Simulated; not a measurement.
# F6CdSn, r2SCAN: a self-consistent calculation at fixed positions

Program: an electronic-structure code (development build), plane waves with its own PAW datasets. The cell is strained, with displaced atoms. It was generated, and needn't be a real material.

## Input

Lengths are in Å, energies in eV and positions fractional. Keys for the starting density, mixing and convergence are left out.

```yaml
crystal:
  lattice:
    - [5.399465, -0.016376, -0.015386]
    - [-2.713915, 4.686558, 0.007647]
    - [-0.004365, -3.118958, 4.841207]
  atoms:
    - { symbol: F, position: [0.423186, 0.229347, 0.254112] }
    - { symbol: F, position: [0.020922, 0.444373, 0.250655] }
    - { symbol: F, position: [0.798441, 0.816706, 0.244215] }
    - { symbol: F, position: [0.563199, 0.750827, 0.744592] }
    - { symbol: F, position: [0.978183, 0.556328, 0.739856] }
    - { symbol: F, position: [0.175429, 0.146499, 0.745663] }
    - { symbol: Cd, position: [0.502636, 0.995599, 0.492267] }
    - { symbol: Sn, position: [0.007931, 0.003989, 0.993077] }
kpoints:
  mp_grid: { grid: [4, 5, 4], shift: [0.5, 0.5, 0.5] }
magnetization:
  spin_polarized: false
scf:
  occupations: { method: methfessel_paxton, width: 0.0937 }
  lower_state_search: "off"
hamiltonian:
  pseudopotentials: { kind: paw }
  xc: r2scan
basis:
  ecutwfc: 500
```

## Result

- Free energy: -19167.4049 eV per cell, -2395.9256 eV per atom (its zero depends on the PAW datasets)
- Energy extrapolated to zero smearing: -19167.4049 eV per cell
- Valence electrons: 76
- k-points at the start of the run: 40
- Spin: not polarised

Electrons near each atom are the smooth valence density's integral over a sphere (radii in Å: F 0.96, Cd 1.40, Sn 1.40). The spheres may overlap, only waves up to 11 Å⁻¹ are summed, and the values aren't ionic charges.

| Atom | Electrons |
|---|---|
| F 1 | 6.69 |
| F 2 | 6.68 |
| F 3 | 6.67 |
| F 4 | 6.67 |
| F 5 | 6.69 |
| F 6 | 6.73 |
| Cd 7 | 18.23 |
| Sn 8 | 12.29 |

Long-wave Fourier components of the smooth valence density, as the integral over the cell of the density times exp(-iG·r), in electrons:

| h k l | d, Å | Re | Im |
|---|---|---|---|
| 0 0 1 | 4.841 | -6.75 | -0.37 |
| 1 -1 0 | 4.468 | 0.02 | -0.09 |
| 0 1 -1 | 4.453 | 0.61 | -0.67 |
| 1 0 0 | 4.434 | -0.07 | -0.27 |
| 1 0 -1 | 3.933 | 20.2 | -2.27 |
| 0 1 0 | 3.933 | 20.3 | 1.03 |
| 1 -1 1 | 3.930 | 21.2 | 0.62 |
| 1 -1 -1 | 2.878 | 24.3 | -1.76 |
| 0 1 -2 | 2.868 | 23.5 | -2.74 |
| 1 0 1 | 2.858 | 24.5 | 1.24 |
| 1 -2 1 | 2.708 | 6.83 | 0.45 |
| 2 -1 0 | 2.700 | 6.34 | -1.43 |
| 1 1 -1 | 2.694 | 5.36 | -3.67 |
| 1 0 -2 | 2.471 | -9.87 | 1.18 |

This state isn't known to be the ground state.
